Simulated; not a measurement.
# Mg12Sn12Sr12, PBE: a self-consistent calculation at fixed positions

Program: an electronic-structure code (development build), plane waves with its own PAW datasets. The cell is a slab in vacuum. It was generated, and needn't be a real material.

## Input

Lengths are in Å, energies in eV and positions fractional. Keys for the starting density, mixing and convergence are left out.

```yaml
crystal:
  lattice:
    - [4.783895, 0.0, 0.0]
    - [0.158917, 8.390916, 0.0]
    - [0.0, 0.0, 33.2307]
  atoms:
    - { symbol: Mg, position: [0.245294, 0.07599, 0.09452] }
    - { symbol: Mg, position: [0.256305, 0.06915, 0.332485] }
    - { symbol: Mg, position: [0.202522, 0.078271, 0.568757] }
    - { symbol: Mg, position: [0.745947, 0.575053, 0.145053] }
    - { symbol: Mg, position: [0.741269, 0.585613, 0.383579] }
    - { symbol: Mg, position: [0.73504, 0.603966, 0.616979] }
    - { symbol: Mg, position: [0.216078, 0.434611, 0.21356] }
    - { symbol: Mg, position: [0.236767, 0.45586, 0.452293] }
    - { symbol: Mg, position: [0.241124, 0.456033, 0.68606] }
    - { symbol: Mg, position: [0.765683, 0.942442, 0.024202] }
    - { symbol: Mg, position: [0.749223, 0.942168, 0.264686] }
    - { symbol: Mg, position: [0.724147, 0.94462, 0.498779] }
    - { symbol: Sn, position: [0.246644, 0.099071, 0.003871] }
    - { symbol: Sn, position: [0.240564, 0.120267, 0.245531] }
    - { symbol: Sn, position: [0.224479, 0.123485, 0.482883] }
    - { symbol: Sn, position: [0.715839, 0.598313, 0.231791] }
    - { symbol: Sn, position: [0.724747, 0.62486, 0.471283] }
    - { symbol: Sn, position: [0.701589, 0.626614, 0.704499] }
    - { symbol: Sn, position: [0.249168, 0.401544, 0.124759] }
    - { symbol: Sn, position: [0.229748, 0.416298, 0.363643] }
    - { symbol: Sn, position: [0.218853, 0.400248, 0.60576] }
    - { symbol: Sn, position: [0.739961, 0.866458, 0.111269] }
    - { symbol: Sn, position: [0.713688, 0.911769, 0.349335] }
    - { symbol: Sn, position: [0.713511, 0.908073, 0.588177] }
    - { symbol: Sr, position: [0.229027, 0.69695, 0.060595] }
    - { symbol: Sr, position: [0.215746, 0.701231, 0.298911] }
    - { symbol: Sr, position: [0.227082, 0.68263, 0.535198] }
    - { symbol: Sr, position: [0.751913, 0.185454, 0.174566] }
    - { symbol: Sr, position: [0.704513, 0.199901, 0.416093] }
    - { symbol: Sr, position: [0.713182, 0.216387, 0.649122] }
    - { symbol: Sr, position: [0.250507, 0.831564, 0.180328] }
    - { symbol: Sr, position: [0.223683, 0.818164, 0.421414] }
    - { symbol: Sr, position: [0.246475, 0.827923, 0.657925] }
    - { symbol: Sr, position: [0.74839, 0.322308, 0.0583] }
    - { symbol: Sr, position: [0.737585, 0.325386, 0.295524] }
    - { symbol: Sr, position: [0.715444, 0.320153, 0.531891] }
kpoints:
  mp_grid: { grid: [4, 2, 1], shift: [0.0, 0.5, 0.0] }
magnetization:
  spin_polarized: false
scf:
  occupations: { method: fermi_dirac }
  lower_state_search: "off"
hamiltonian:
  pseudopotentials: { kind: paw }
  xc: pbe
basis:
  ecutwfc: 420
```

## Result

- Free energy: -137919.2157 eV per cell, -3831.0893 eV per atom (its zero depends on the PAW datasets)
- Energy extrapolated to zero smearing: -137919.0185 eV per cell
- Valence electrons: 408
- k-points at the start of the run: 4
- Spin: not polarised

Electrons near each atom are the smooth valence density's integral over a sphere (radii in Å: Mg 1.40, Sn 1.40, Sr 1.40). The spheres may overlap, only waves up to 11 Å⁻¹ are summed, and the values aren't ionic charges.

| Atom | Electrons |
|---|---|
| Mg 1 | 8.96 |
| Mg 2 | 9.03 |
| Mg 3 | 8.99 |
| Mg 4 | 9.05 |
| Mg 5 | 8.99 |
| Mg 6 | 9.03 |
| Mg 7 | 9.01 |
| Mg 8 | 9.01 |
| Mg 9 | 9.00 |
| Mg 10 | 8.94 |
| Mg 11 | 8.98 |
| Mg 12 | 9.00 |
| Sn 13 | 12.24 |
| Sn 14 | 12.44 |
| Sn 15 | 12.45 |
| Sn 16 | 12.44 |
| Sn 17 | 12.49 |
| Sn 18 | 12.28 |
| Sn 19 | 12.43 |
| Sn 20 | 12.42 |
| Sn 21 | 12.44 |
| Sn 22 | 12.44 |
| Sn 23 | 12.47 |
| Sn 24 | 12.44 |
| Sr 25 | 8.07 |
| Sr 26 | 8.10 |
| Sr 27 | 8.10 |
| Sr 28 | 8.08 |
| Sr 29 | 8.08 |
| Sr 30 | 8.08 |
| Sr 31 | 8.09 |
| Sr 32 | 8.10 |
| Sr 33 | 8.08 |
| Sr 34 | 8.05 |
| Sr 35 | 8.10 |
| Sr 36 | 8.10 |

Long-wave Fourier components of the smooth valence density, as its integral over the cell times exp(-iG·r), in electrons:

| h k l | d, Å | Re | Im |
|---|---|---|---|
| 0 0 1 | 33.231 | -88.3 | -110 |
| 0 0 2 | 16.615 | 20.8 | -81.9 |
| 0 0 3 | 11.077 | 20.7 | -8.49 |
| 0 1 0 | 8.391 | -1.00 | 4.83 |
| 0 0 4 | 8.308 | -13.7 | -5.75 |
| 0 1 1 | 8.136 | 12.9 | -20.7 |
| 0 1 -1 | 8.136 | 25.9 | 6.39 |
| 0 1 2 | 7.490 | 35.0 | 0.21 |
| 0 1 -2 | 7.490 | 27.4 | -18.9 |
| 0 1 3 | 6.689 | 19.2 | 16.2 |
| 0 1 -3 | 6.689 | -0.99 | -15.6 |
| 0 0 5 | 6.646 | -8.12 | -25.7 |
| 0 1 4 | 5.904 | 18.0 | -51.6 |
| 0 1 -4 | 5.904 | 31.6 | 41.8 |

This state isn't known to be the ground state.
